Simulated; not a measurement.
# Se6Cl2Cu2Bi4, r2SCAN: a self-consistent calculation at fixed positions

Program: an electronic-structure code (development build), plane waves with its own PAW datasets. The cell is a known structure type with other elements put in, at an estimated volume. It was generated, and needn't be a real material.

## Input

Lengths are in Å, energies in eV and positions fractional. Keys for the starting density, mixing and convergence are left out.

```yaml
crystal:
  lattice:
    - [7.780571, 0.0, 0.0]
    - [0.0, 4.007182, 0.0]
    - [-2.659794, 0.0, 10.534576]
  atoms:
    - { symbol: Se, position: [0.04734, 0.25, 0.1522] }
    - { symbol: Se, position: [0.95266, 0.75, 0.8478] }
    - { symbol: Se, position: [0.20156, 0.25, 0.66381] }
    - { symbol: Se, position: [0.79844, 0.75, 0.33619] }
    - { symbol: Cl, position: [0.5955, 0.25, 0.8998] }
    - { symbol: Cl, position: [0.4045, 0.75, 0.1002] }
    - { symbol: Cu, position: [0.04709, 0.25, 0.41366] }
    - { symbol: Cu, position: [0.95291, 0.75, 0.58634] }
    - { symbol: Se, position: [0.69322, 0.25, 0.587] }
    - { symbol: Se, position: [0.30678, 0.75, 0.413] }
    - { symbol: Bi, position: [0.53023, 0.25, 0.3434] }
    - { symbol: Bi, position: [0.46977, 0.75, 0.6566] }
    - { symbol: Bi, position: [0.18924, 0.25, 0.93262] }
    - { symbol: Bi, position: [0.81076, 0.75, 0.06738] }
kpoints:
  mp_grid: { grid: [3, 5, 2], shift: [0.0, 0.0, 0.0] }
magnetization:
  spin_polarized: false
scf:
  occupations: { method: fermi_dirac }
  lower_state_search: "off"
hamiltonian:
  pseudopotentials: { kind: paw }
  xc: r2scan
basis:
  ecutwfc: 500
```

## Result

- Free energy: -97948.2816 eV per cell, -6996.3058 eV per atom (its zero depends on the PAW datasets)
- Energy extrapolated to zero smearing: -97948.2763 eV per cell
- Valence electrons: 208
- k-points at the start of the run: 12
- Spin: not polarised

Electrons near each atom are the smooth valence density's integral over a sphere (radii in Å: Se 1.40, Cl 1.28, Cu 1.40, Bi 1.40). The spheres may overlap, only waves up to 11 Å⁻¹ are summed, and the values aren't ionic charges.

| Atom | Electrons |
|---|---|
| Se 1 | 15.08 |
| Se 2 | 15.08 |
| Se 3 | 15.06 |
| Se 4 | 15.06 |
| Cl 5 | 6.23 |
| Cl 6 | 6.23 |
| Cu 7 | 18.13 |
| Cu 8 | 18.13 |
| Se 9 | 15.09 |
| Se 10 | 15.09 |
| Bi 11 | 12.69 |
| Bi 12 | 12.69 |
| Bi 13 | 12.68 |
| Bi 14 | 12.68 |

Long-wave Fourier components of the smooth valence density, as its integral over the cell times exp(-iG·r), in electrons:

| h k l | d, Å | Re | Im |
|---|---|---|---|
| 0 0 1 | 10.535 | -35.4 | 0.00 |
| 1 0 0 | 7.544 | 35.1 | 0.00 |
| 1 0 -1 | 6.998 | -1.38 | 0.00 |
| 1 0 1 | 5.526 | 10.9 | 0.00 |
| 0 0 2 | 5.267 | 16.4 | 0.00 |
| 1 0 -2 | 4.921 | 2.85 | 0.00 |
| 1 0 2 | 3.894 | 14.8 | 0.00 |
| 2 0 -1 | 3.864 | -9.02 | 0.00 |
| 2 0 0 | 3.772 | 15.2 | 0.00 |
| 0 1 1 | 3.745 | -5.22 | 0.00 |
| 0 1 -1 | 3.745 | 5.22 | 0.00 |
| 1 1 0 | 3.539 | -25.2 | 0.00 |
| 1 -1 0 | 3.539 | 25.2 | 0.00 |
| 1 0 -3 | 3.531 | -7.20 | 0.00 |

This state isn't known to be the ground state.
